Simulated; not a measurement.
# Pd3F8Cd2, PBE: a self-consistent calculation at fixed positions

Program: an electronic-structure code (development build), plane waves with its own PAW datasets. The cell is a known structure type with other elements put in, then strained and with its atoms displaced. It was generated, and needn't be a real material.

## Input

Lengths are in Å, energies in eV and positions fractional. Keys for the starting density, mixing and convergence are left out.

```yaml
crystal:
  lattice:
    - [-0.058118, 6.017096, -0.140921]
    - [5.748269, -3.062613, 0.06518]
    - [1.748092, 0.096313, -4.837345]
  atoms:
    - { symbol: Pd, position: [0.250563, 0.981752, 0.980997] }
    - { symbol: Pd, position: [0.732326, 0.020683, 0.007431] }
    - { symbol: F, position: [0.057097, 0.150908, 0.089852] }
    - { symbol: F, position: [0.905927, 0.857625, 0.882184] }
    - { symbol: Pd, position: [0.011287, 0.01796, 0.516117] }
    - { symbol: F, position: [0.344563, 0.200078, 0.578156] }
    - { symbol: F, position: [0.122069, 0.821453, 0.397495] }
    - { symbol: F, position: [0.676821, 0.840081, 0.402276] }
    - { symbol: F, position: [0.859186, 0.165664, 0.587632] }
    - { symbol: Cd, position: [0.715117, 0.443114, 0.313116] }
    - { symbol: Cd, position: [0.289501, 0.560769, 0.632432] }
    - { symbol: F, position: [0.574134, 0.202131, 0.069283] }
    - { symbol: F, position: [0.379604, 0.810965, 0.916743] }
kpoints:
  mp_grid: { grid: [4, 4, 4], shift: [0.5, 0.5, 0.0] }
magnetization:
  spin_polarized: false
scf:
  occupations: { method: fermi_dirac }
  lower_state_search: "off"
hamiltonian:
  pseudopotentials: { kind: paw }
  xc: pbe
basis:
  ecutwfc: 420
```

## Result

- Free energy: -43875.5497 eV per cell, -3375.0423 eV per atom (its zero depends on the PAW datasets)
- Energy extrapolated to zero smearing: -43875.4393 eV per cell
- Valence electrons: 150
- k-points at the start of the run: 32
- Spin: not polarised

Electrons near each atom are the smooth valence density's integral over a sphere (radii in Å: Pd 1.40, F 0.96, Cd 1.40). The spheres may overlap, only waves up to 11 Å⁻¹ are summed, and the values aren't ionic charges.

| Atom | Electrons |
|---|---|
| Pd 1 | 18.48 |
| Pd 2 | 18.22 |
| F 3 | 6.83 |
| F 4 | 6.93 |
| Pd 5 | 19.08 |
| F 6 | 6.84 |
| F 7 | 6.78 |
| F 8 | 6.80 |
| F 9 | 6.92 |
| Cd 10 | 18.67 |
| Cd 11 | 18.62 |
| F 12 | 6.83 |
| F 13 | 6.90 |

Long-wave Fourier components of the smooth valence density, as its integral over the cell times exp(-iG·r), in electrons:

| h k l | d, Å | Re | Im |
|---|---|---|---|
| 0 1 0 | 5.375 | 37.2 | -2.39 |
| 1 -1 0 | 5.324 | 9.34 | 0.34 |
| 1 0 0 | 5.173 | 8.64 | -0.32 |
| 0 0 1 | 4.832 | -2.85 | -0.30 |
| 0 1 1 | 4.421 | 21.6 | 4.84 |
| 1 0 1 | 3.958 | 14.9 | 5.72 |
| 1 -1 -1 | 3.830 | 5.83 | -7.63 |
| 1 -1 1 | 3.370 | -40.3 | -3.49 |
| 1 0 -1 | 3.218 | -36.7 | 2.43 |
| 1 -2 0 | 3.125 | 22.9 | 4.75 |
| 0 1 -1 | 3.105 | 33.4 | -5.07 |
| 1 1 0 | 3.033 | 32.8 | 1.19 |
| 1 1 1 | 3.031 | -30.5 | -2.28 |
| 1 -2 -1 | 3.029 | -42.4 | 0.36 |

This state isn't known to be the ground state.
